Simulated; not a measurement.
# Ga2K2F8Pb, a composed functional: a self-consistent calculation at fixed positions

Program: an electronic-structure code (development build), plane waves with its own PAW datasets. The cell is a known structure type with other elements put in, at an estimated volume. It was generated, and needn't be a real material.

## Input

Lengths are in Å, energies in eV and positions fractional. Keys for the starting density, mixing and convergence are left out.

```yaml
crystal:
  lattice:
    - [5.704794, 0.0, 0.0]
    - [-2.852397, 4.940498, 0.0]
    - [-2.852397, 1.646829, 7.14624]
  atoms:
    - { symbol: Ga, position: [0.407, 0.593, 0.221] }
    - { symbol: Ga, position: [0.593, 0.407, 0.779] }
    - { symbol: K, position: [0.206, 0.794, 0.618] }
    - { symbol: K, position: [0.794, 0.206, 0.382] }
    - { symbol: F, position: [0.33, 0.67, 0.99] }
    - { symbol: F, position: [0.67, 0.33, 0.01] }
    - { symbol: Pb, position: [0.0, 0.0, 0.0] }
    - { symbol: F, position: [0.277, 0.723, 0.293] }
    - { symbol: F, position: [0.277, 0.261, 0.293] }
    - { symbol: F, position: [0.739, 0.723, 0.293] }
    - { symbol: F, position: [0.723, 0.277, 0.707] }
    - { symbol: F, position: [0.261, 0.277, 0.707] }
    - { symbol: F, position: [0.723, 0.739, 0.707] }
kpoints:
  mp_grid: { grid: [4, 4, 3], shift: [0.0, 0.0, 0.5] }
magnetization:
  spin_polarized: false
scf:
  occupations: { method: fermi_dirac }
  lower_state_search: "off"
hamiltonian:
  pseudopotentials: { kind: paw }
  xc: { exchange: r2scan, correlation: pbe }
basis:
  ecutwfc: 500
```

## Result

- Free energy: -29065.8712 eV per cell, -2235.8362 eV per atom (its zero depends on the PAW datasets)
- Energy extrapolated to zero smearing: -29065.8356 eV per cell
- Valence electrons: 114
- k-points at the start of the run: 17
- Spin: not polarised

Electrons near each atom are the smooth valence density's integral over a sphere (radii in Å: Ga 1.40, K 1.40, F 0.96, Pb 1.40). The spheres may overlap, only waves up to 11 Å⁻¹ are summed, and the values aren't ionic charges.

| Atom | Electrons |
|---|---|
| Ga 1 | 16.55 |
| Ga 2 | 16.55 |
| K 3 | 7.82 |
| K 4 | 7.82 |
| F 5 | 6.86 |
| F 6 | 6.86 |
| Pb 7 | 11.90 |
| F 8 | 6.91 |
| F 9 | 6.92 |
| F 10 | 6.92 |
| F 11 | 6.91 |
| F 12 | 6.92 |
| F 13 | 6.92 |

Long-wave Fourier components of the smooth valence density, as its integral over the cell times exp(-iG·r), in electrons:

| h k l | d, Å | Re | Im |
|---|---|---|---|
| 0 0 1 | 7.146 | 7.95 | 0.00 |
| 0 1 0 | 4.814 | -15.1 | 0.00 |
| 1 0 0 | 4.814 | -15.1 | 0.00 |
| 1 -1 -1 | 4.814 | -15.1 | 0.00 |
| 1 -1 0 | 4.487 | 13.7 | 0.00 |
| 0 1 1 | 4.487 | 13.7 | 0.00 |
| 1 0 -1 | 4.487 | 13.7 | 0.00 |
| 1 -1 -2 | 3.633 | -14.4 | 0.00 |
| 0 1 -1 | 3.633 | -14.4 | 0.00 |
| 1 0 1 | 3.633 | -14.4 | 0.00 |
| 0 0 2 | 3.573 | -26.8 | 0.00 |
| 1 -1 1 | 3.238 | 28.3 | 0.00 |
| 0 1 2 | 3.238 | 28.3 | 0.00 |
| 1 0 -2 | 3.238 | 28.3 | 0.00 |

This state isn't known to be the ground state.
